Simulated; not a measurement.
# PdCl6K2, r2SCAN: a self-consistent calculation at fixed positions

Program: an electronic-structure code (development build), plane waves with its own PAW datasets. The cell is a known structure type with other elements put in, at an estimated volume. It was generated, and needn't be a real material.

## Input

Lengths are in Å, energies in eV and positions fractional. Keys for the starting density, mixing and convergence are left out.

```yaml
crystal:
  lattice:
    - [0.0, 5.03832, 5.03832]
    - [5.03832, 0.0, 5.03832]
    - [5.03832, 5.03832, 0.0]
  atoms:
    - { symbol: Pd, position: [0.0, 0.0, 0.0] }
    - { symbol: Cl, position: [0.761, 0.239, 0.239] }
    - { symbol: Cl, position: [0.239, 0.761, 0.239] }
    - { symbol: Cl, position: [0.239, 0.761, 0.761] }
    - { symbol: Cl, position: [0.761, 0.239, 0.761] }
    - { symbol: Cl, position: [0.239, 0.239, 0.761] }
    - { symbol: Cl, position: [0.761, 0.761, 0.239] }
    - { symbol: K, position: [0.25, 0.25, 0.25] }
    - { symbol: K, position: [0.75, 0.75, 0.75] }
kpoints:
  mp_grid: { grid: [3, 3, 3], shift: [0.0, 0.0, 0.0] }
magnetization:
  spin_polarized: false
scf:
  occupations: { method: gaussian, width: 0.1582 }
  lower_state_search: "off"
hamiltonian:
  pseudopotentials: { kind: paw }
  xc: r2scan
basis:
  ecutwfc: 500
```

## Result

- Free energy: -16584.1179 eV per cell, -1842.6798 eV per atom (its zero depends on the PAW datasets)
- Energy extrapolated to zero smearing: -16584.1179 eV per cell
- Valence electrons: 78
- k-points at the start of the run: 4
- Spin: not polarised

Electrons near each atom are the smooth valence density's integral over a sphere (radii in Å: Pd 1.40, Cl 1.28, K 1.40). The spheres may overlap, only waves up to 11 Å⁻¹ are summed, and the values aren't ionic charges.

| Atom | Electrons |
|---|---|
| Pd 1 | 17.19 |
| Cl 2 | 6.15 |
| Cl 3 | 6.15 |
| Cl 4 | 6.15 |
| Cl 5 | 6.15 |
| Cl 6 | 6.15 |
| Cl 7 | 6.15 |
| K 8 | 7.78 |
| K 9 | 7.78 |

Long-wave Fourier components of the smooth valence density, as its integral over the cell times exp(-iG·r), in electrons:

| h k l | d, Å | Re | Im |
|---|---|---|---|
| 0 0 1 | 5.818 | 18.1 | 0.00 |
| 0 1 0 | 5.818 | 18.1 | 0.00 |
| 1 0 0 | 5.818 | 18.1 | 0.00 |
| 1 1 1 | 5.818 | 18.1 | 0.00 |
| 0 1 1 | 5.038 | 12.2 | 0.00 |
| 1 0 1 | 5.038 | 12.2 | 0.00 |
| 1 1 0 | 5.038 | 12.2 | 0.00 |
| 0 1 -1 | 3.563 | 15.8 | 0.00 |
| 1 0 -1 | 3.563 | 15.8 | 0.00 |
| 1 1 2 | 3.563 | 15.8 | 0.00 |
| 1 2 1 | 3.563 | 15.8 | 0.00 |
| 1 -1 0 | 3.563 | 15.8 | 0.00 |
| 2 1 1 | 3.563 | 15.8 | 0.00 |
| 0 1 2 | 3.038 | 11.1 | 0.00 |

This state isn't known to be the ground state.
